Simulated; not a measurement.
# Lu2Si2Al, r2SCAN: a self-consistent calculation at fixed positions

Program: an electronic-structure code (development build), plane waves with its own PAW datasets. The cell is strained, with displaced atoms. It was generated, and needn't be a real material.

## Input

Lengths are in Å, energies in eV and positions fractional. Keys for the starting density, mixing and convergence are left out.

```yaml
crystal:
  lattice:
    - [0.081578, -0.066691, 4.108205]
    - [4.15237, -3.162967, 2.18709]
    - [3.940553, 2.969379, -2.015493]
  atoms:
    - { symbol: Lu, position: [0.4537, 0.73966, 0.702134] }
    - { symbol: Lu, position: [0.467525, 0.311167, 0.228279] }
    - { symbol: Si, position: [0.837321, 0.697191, 0.309452] }
    - { symbol: Si, position: [0.170982, 0.302414, 0.737953] }
    - { symbol: Al, position: [0.959642, 0.036271, 0.001587] }
kpoints:
  mp_grid: { grid: [5, 4, 4], shift: [0.5, 0.5, 0.5] }
magnetization:
  spin_polarized: false
scf:
  occupations: { method: gaussian, width: 0.0513 }
  lower_state_search: "off"
hamiltonian:
  pseudopotentials: { kind: paw }
  xc: r2scan
basis:
  ecutwfc: 500
```

## Result

- Free energy: -31308.2102 eV per cell, -6261.6420 eV per atom (its zero depends on the PAW datasets)
- Energy extrapolated to zero smearing: -31308.2088 eV per cell
- Valence electrons: 61
- k-points at the start of the run: 40
- Spin: not polarised

Electrons near each atom are the smooth valence density's integral over a sphere (radii in Å: Lu 1.40, Si 1.40, Al 1.40). The spheres may overlap, only waves up to 11 Å⁻¹ are summed, and the values aren't ionic charges.

| Atom | Electrons |
|---|---|
| Lu 1 | 22.90 |
| Lu 2 | 23.04 |
| Si 3 | 3.40 |
| Si 4 | 3.56 |
| Al 5 | 2.12 |

Long-wave Fourier components of the smooth valence density, as its integral over the cell times exp(-iG·r), in electrons:

| h k l | d, Å | Re | Im |
|---|---|---|---|
| 0 1 0 | 4.955 | -9.42 | 1.09 |
| 0 0 1 | 4.748 | -2.83 | -0.63 |
| 0 1 1 | 4.041 | -32.7 | -3.17 |
| 1 1 0 | 3.720 | 7.61 | 1.05 |
| 1 0 -1 | 3.602 | -0.86 | -0.11 |
| 1 1 -1 | 3.447 | -35.2 | 4.83 |
| 1 0 0 | 3.351 | -33.1 | -8.81 |
| 0 1 -1 | 3.029 | 30.3 | -13.1 |
| 1 2 0 | 2.702 | 28.8 | -2.09 |
| 1 1 1 | 2.590 | 28.5 | 8.70 |
| 1 -1 -1 | 2.569 | 30.2 | 5.75 |
| 1 0 -2 | 2.549 | 30.0 | -5.77 |
| 0 2 1 | 2.503 | 14.9 | -1.51 |
| 0 2 0 | 2.477 | -26.6 | 8.47 |

This state isn't known to be the ground state.
